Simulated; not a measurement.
# Na2O8Pt6, r2SCAN: a self-consistent calculation at fixed positions

Program: an electronic-structure code (development build), plane waves with its own PAW datasets. The cell is strained, with displaced atoms. It was generated, and needn't be a real material.

## Input

Lengths are in Å, energies in eV and positions fractional. Keys for the starting density, mixing and convergence are left out.

```yaml
crystal:
  lattice:
    - [5.805796, 0.1258, 0.051625]
    - [0.1258, 5.75734, 0.051862]
    - [0.051625, 0.051862, 5.761011]
  atoms:
    - { symbol: Na, position: [0.005599, 0.004367, 0.019199] }
    - { symbol: Na, position: [0.495637, 0.499936, 0.490137] }
    - { symbol: O, position: [0.242674, 0.236836, 0.257346] }
    - { symbol: O, position: [0.245709, 0.766535, 0.772739] }
    - { symbol: O, position: [0.767988, 0.757056, 0.258164] }
    - { symbol: O, position: [0.766745, 0.238191, 0.739408] }
    - { symbol: O, position: [0.764313, 0.755354, 0.734001] }
    - { symbol: O, position: [0.742264, 0.253221, 0.245198] }
    - { symbol: O, position: [0.22925, 0.265668, 0.756277] }
    - { symbol: O, position: [0.238177, 0.75625, 0.241194] }
    - { symbol: Pt, position: [0.243038, 0.001876, 0.486638] }
    - { symbol: Pt, position: [0.496232, 0.753407, 0.985821] }
    - { symbol: Pt, position: [0.759241, 0.988543, 0.494297] }
    - { symbol: Pt, position: [0.513606, 0.218666, 0.01863] }
    - { symbol: Pt, position: [0.996251, 0.490032, 0.75048] }
    - { symbol: Pt, position: [0.001999, 0.506848, 0.251318] }
kpoints:
  mp_grid: { grid: [3, 3, 3], shift: [0.5, 0.5, 0.5] }
magnetization:
  spin_polarized: false
scf:
  occupations: { method: fermi_dirac, width: 0.1201 }
  lower_state_search: "off"
hamiltonian:
  pseudopotentials: { kind: paw }
  xc: r2scan
basis:
  ecutwfc: 500
```

## Result

- Free energy: -82737.5580 eV per cell, -5171.0974 eV per atom (its zero depends on the PAW datasets)
- Energy extrapolated to zero smearing: -82737.3972 eV per cell
- Valence electrons: 174
- k-points at the start of the run: 14
- Spin: not polarised

Electrons near each atom are the smooth valence density's integral over a sphere (radii in Å: Na 1.40, O 0.95, Pt 1.40). The spheres may overlap, only waves up to 11 Å⁻¹ are summed, and the values aren't ionic charges.

| Atom | Electrons |
|---|---|
| Na 1 | 8.53 |
| Na 2 | 8.36 |
| O 3 | 5.80 |
| O 4 | 5.71 |
| O 5 | 5.79 |
| O 6 | 5.69 |
| O 7 | 5.78 |
| O 8 | 5.76 |
| O 9 | 5.75 |
| O 10 | 5.72 |
| Pt 11 | 17.26 |
| Pt 12 | 17.12 |
| Pt 13 | 17.45 |
| Pt 14 | 17.12 |
| Pt 15 | 17.43 |
| Pt 16 | 17.22 |

Long-wave Fourier components of the smooth valence density, as its integral over the cell times exp(-iG·r), in electrons:

| h k l | d, Å | Re | Im |
|---|---|---|---|
| 1 0 0 | 5.801 | 4.62 | 0.57 |
| 0 0 1 | 5.760 | -0.17 | -3.78 |
| 0 1 0 | 5.753 | 4.81 | 0.71 |
| 1 1 0 | 4.176 | -13.2 | -0.37 |
| 1 0 1 | 4.123 | -14.4 | -0.48 |
| 0 1 1 | 4.106 | -10.2 | -2.73 |
| 1 0 -1 | 4.052 | -12.2 | -1.88 |
| 0 1 -1 | 4.035 | -7.63 | 2.20 |
| 1 -1 0 | 3.999 | -13.5 | 0.29 |
| 1 1 1 | 3.422 | 4.05 | -2.09 |
| 1 1 -1 | 3.341 | -3.95 | 0.32 |
| 1 -1 -1 | 3.285 | -1.29 | 1.23 |
| 1 -1 1 | 3.285 | -13.3 | -0.81 |
| 2 0 0 | 2.901 | 0.39 | -1.07 |

This state isn't known to be the ground state.
